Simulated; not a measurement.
# Dy2Ru2Br2Cl2, PBE: a self-consistent calculation at fixed positions

Program: an electronic-structure code (development build), plane waves with its own PAW datasets. The cell is a known structure type with other elements put in, then strained and with its atoms displaced. It was generated, and needn't be a real material.

## Input

Lengths are in Å, energies in eV and positions fractional. Keys for the starting density, mixing and convergence are left out.

```yaml
crystal:
  lattice:
    - [4.659577, 0.010798, -0.057922]
    - [0.010765, 4.655598, 0.037887]
    - [-0.115327, 0.075671, 9.104215]
  atoms:
    - { symbol: Dy, position: [0.265168, 0.206238, 0.122017] }
    - { symbol: Dy, position: [0.757645, 0.785558, 0.872783] }
    - { symbol: Ru, position: [0.739014, 0.239173, 0.493988] }
    - { symbol: Ru, position: [0.22557, 0.753254, 0.498649] }
    - { symbol: Br, position: [0.269514, 0.235511, 0.697907] }
    - { symbol: Br, position: [0.768621, 0.763618, 0.321815] }
    - { symbol: Cl, position: [0.796408, 0.285295, 0.990253] }
    - { symbol: Cl, position: [0.256111, 0.712869, 0.00642] }
kpoints:
  mp_grid: { grid: [4, 4, 2], shift: [0.0, 0.5, 0.5] }
magnetization:
  spin_polarized: false
scf:
  occupations: { method: fermi_dirac }
  lower_state_search: "off"
hamiltonian:
  pseudopotentials: { kind: paw }
  xc: pbe
basis:
  ecutwfc: 420
```

## Result

- Free energy: -40687.9382 eV per cell, -5085.9923 eV per atom (its zero depends on the PAW datasets)
- Energy extrapolated to zero smearing: -40687.0219 eV per cell
- Valence electrons: 100
- k-points at the start of the run: 16
- Spin: not polarised

Electrons near each atom are the smooth valence density's integral over a sphere (radii in Å: Dy 1.40, Ru 1.40, Br 1.40, Cl 1.28). The spheres may overlap, only waves up to 11 Å⁻¹ are summed, and the values aren't ionic charges.

| Atom | Electrons |
|---|---|
| Dy 1 | 18.06 |
| Dy 2 | 18.03 |
| Ru 3 | 14.63 |
| Ru 4 | 14.65 |
| Br 5 | 6.01 |
| Br 6 | 6.04 |
| Cl 7 | 6.47 |
| Cl 8 | 6.46 |

Long-wave Fourier components of the smooth valence density, as its integral over the cell times exp(-iG·r), in electrons:

| h k l | d, Å | Re | Im |
|---|---|---|---|
| 0 0 1 | 9.101 | 4.42 | 0.17 |
| 1 0 0 | 4.658 | 1.64 | -0.11 |
| 0 1 0 | 4.655 | 7.56 | 0.15 |
| 0 0 2 | 4.551 | 29.2 | 2.27 |
| 1 0 -1 | 4.190 | 13.2 | -1.80 |
| 0 1 1 | 4.173 | -10.9 | -1.18 |
| 0 1 -1 | 4.117 | 14.5 | -0.26 |
| 1 0 1 | 4.105 | -14.0 | -0.40 |
| 1 1 0 | 3.301 | -4.91 | 3.65 |
| 1 0 -2 | 3.297 | 34.8 | -2.93 |
| 1 -1 0 | 3.285 | 4.00 | -3.84 |
| 0 1 2 | 3.281 | -30.4 | -0.84 |
| 0 1 -2 | 3.228 | 27.7 | 0.39 |
| 1 0 2 | 3.215 | -30.4 | 2.03 |

This state isn't known to be the ground state.
